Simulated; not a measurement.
# YRbS2Br, RPBE: a self-consistent calculation at fixed positions

Program: an electronic-structure code (development build), plane waves with its own PAW datasets. The cell is a crystal's, with a point defect. It was generated, and needn't be a real material.

## Input

Lengths are in Å, energies in eV and positions fractional. Keys for the starting density, mixing and convergence are left out.

```yaml
crystal:
  lattice:
    - [4.427662, 0.036391, -0.054819]
    - [-2.182315, 3.777106, 0.063492]
    - [-2.306458, 1.32529, 8.345747]
  atoms:
    - { symbol: "Y", position: [0.520396, 0.511499, 0.495358] }
    - { symbol: Rb, position: [0.989495, 0.005793, 0.997028] }
    - { symbol: S, position: [0.240094, 0.763163, 0.691686] }
    - { symbol: S, position: [0.772783, 0.248389, 0.306798] }
    - { symbol: Br, position: [0.858871, 0.079008, 0.634549] }
kpoints:
  mp_grid: { grid: [5, 5, 2], shift: [0.5, 0.0, 0.5] }
magnetization:
  spin_polarized: false
scf:
  occupations: { method: fermi_dirac }
  lower_state_search: "off"
hamiltonian:
  pseudopotentials: { kind: paw }
  xc: rpbe
basis:
  ecutwfc: 420
```

## Result

- Free energy: -11733.5074 eV per cell, -2346.7015 eV per atom (its zero depends on the PAW datasets)
- Energy extrapolated to zero smearing: -11733.4813 eV per cell
- Valence electrons: 39
- k-points at the start of the run: 25
- Spin: not polarised

Electrons near each atom are the smooth valence density's integral over a sphere (radii in Å: Y 1.40, Rb 1.40, S 1.32, Br 1.40). The spheres may overlap, only waves up to 11 Å⁻¹ are summed, and the values aren't ionic charges.

| Atom | Electrons |
|---|---|
| Y 1 | 8.83 |
| Rb 2 | 7.48 |
| S 3 | 5.37 |
| S 4 | 5.30 |
| Br 5 | 6.42 |

Long-wave Fourier components of the smooth valence density, as its integral over the cell times exp(-iG·r), in electrons:

| h k l | d, Å | Re | Im |
|---|---|---|---|
| 0 0 1 | 8.303 | -9.82 | 4.40 |
| 0 0 2 | 4.152 | 6.06 | -3.78 |
| 1 0 0 | 3.800 | 2.19 | 4.39 |
| 1 -1 -1 | 3.770 | 2.88 | -2.25 |
| 0 1 0 | 3.740 | 2.66 | -1.70 |
| 1 0 -1 | 3.692 | 5.21 | -4.28 |
| 0 1 1 | 3.649 | 3.88 | 3.56 |
| 1 -1 0 | 3.600 | 5.13 | 3.88 |
| 1 -1 -2 | 3.287 | 12.3 | -0.19 |
| 1 0 1 | 3.258 | 12.5 | -0.54 |
| 0 1 -1 | 3.213 | 12.7 | -2.16 |
| 1 0 -2 | 3.065 | -0.35 | 2.48 |
| 0 1 2 | 3.047 | 0.60 | -2.28 |
| 1 -1 1 | 2.975 | -0.99 | -0.71 |

This state isn't known to be the ground state.
